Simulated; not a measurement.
# Si2SrPd2, PBE: a self-consistent calculation at fixed positions

Program: an electronic-structure code (development build), plane waves with its own PAW datasets. The cell matches entry 1538944 of the Crystallography Open Database, at 0.982 times its volume per atom.

## Input

Lengths are in Å, energies in eV and positions fractional. Keys for the starting density, mixing and convergence are left out.

```yaml
crystal:
  lattice:
    - [0.0, 4.2838, 0.0]
    - [4.2838, 0.0, 0.0]
    - [2.1419, 2.1419, -4.907982]
  atoms:
    - { symbol: Si, position: [0.375, 0.375, 0.25] }
    - { symbol: Si, position: [0.625, 0.625, 0.75] }
    - { symbol: Sr, position: [0.0, 0.0, 0.0] }
    - { symbol: Pd, position: [0.75, 0.25, 0.5] }
    - { symbol: Pd, position: [0.25, 0.75, 0.5] }
kpoints:
  mp_grid: { grid: [5, 5, 4], shift: [0.5, 0.5, 0.5] }
magnetization:
  spin_polarized: false
scf:
  occupations: { method: fermi_dirac }
  lower_state_search: "off"
hamiltonian:
  pseudopotentials: { kind: paw }
  xc: pbe
basis:
  ecutwfc: 420
```

## Result

- Free energy: -18765.2665 eV per cell, -3753.0533 eV per atom (its zero depends on the PAW datasets)
- Energy extrapolated to zero smearing: -18765.2207 eV per cell
- Valence electrons: 54
- k-points at the start of the run: 30
- Spin: not polarised

Electrons near each atom are the smooth valence density's integral over a sphere (radii in Å: Si 1.40, Sr 1.40, Pd 1.40). The spheres may overlap, only waves up to 11 Å⁻¹ are summed, and the values aren't ionic charges.

| Atom | Electrons |
|---|---|
| Si 1 | 3.58 |
| Si 2 | 3.58 |
| Sr 3 | 8.13 |
| Pd 4 | 17.51 |
| Pd 5 | 17.51 |

Long-wave Fourier components of the smooth valence density, as its integral over the cell times exp(-iG·r), in electrons:

| h k l | d, Å | Re | Im |
|---|---|---|---|
| 0 0 1 | 4.908 | -23.1 | 0.00 |
| 0 1 0 | 3.926 | 3.39 | 0.00 |
| 0 1 1 | 3.926 | 3.39 | 0.00 |
| 1 0 0 | 3.926 | 3.39 | 0.00 |
| 1 0 1 | 3.926 | 3.39 | 0.00 |
| 1 1 1 | 3.029 | -16.6 | 0.00 |
| 1 -1 0 | 3.029 | -16.6 | 0.00 |
| 0 1 2 | 2.600 | 4.68 | 0.00 |
| 0 1 -1 | 2.600 | 4.68 | 0.00 |
| 1 0 2 | 2.600 | 4.68 | 0.00 |
| 1 0 -1 | 2.600 | 4.68 | 0.00 |
| 1 1 0 | 2.578 | 24.1 | 0.00 |
| 1 1 2 | 2.578 | 24.1 | 0.00 |
| 1 -1 1 | 2.578 | 24.1 | 0.00 |

This state isn't known to be the ground state.
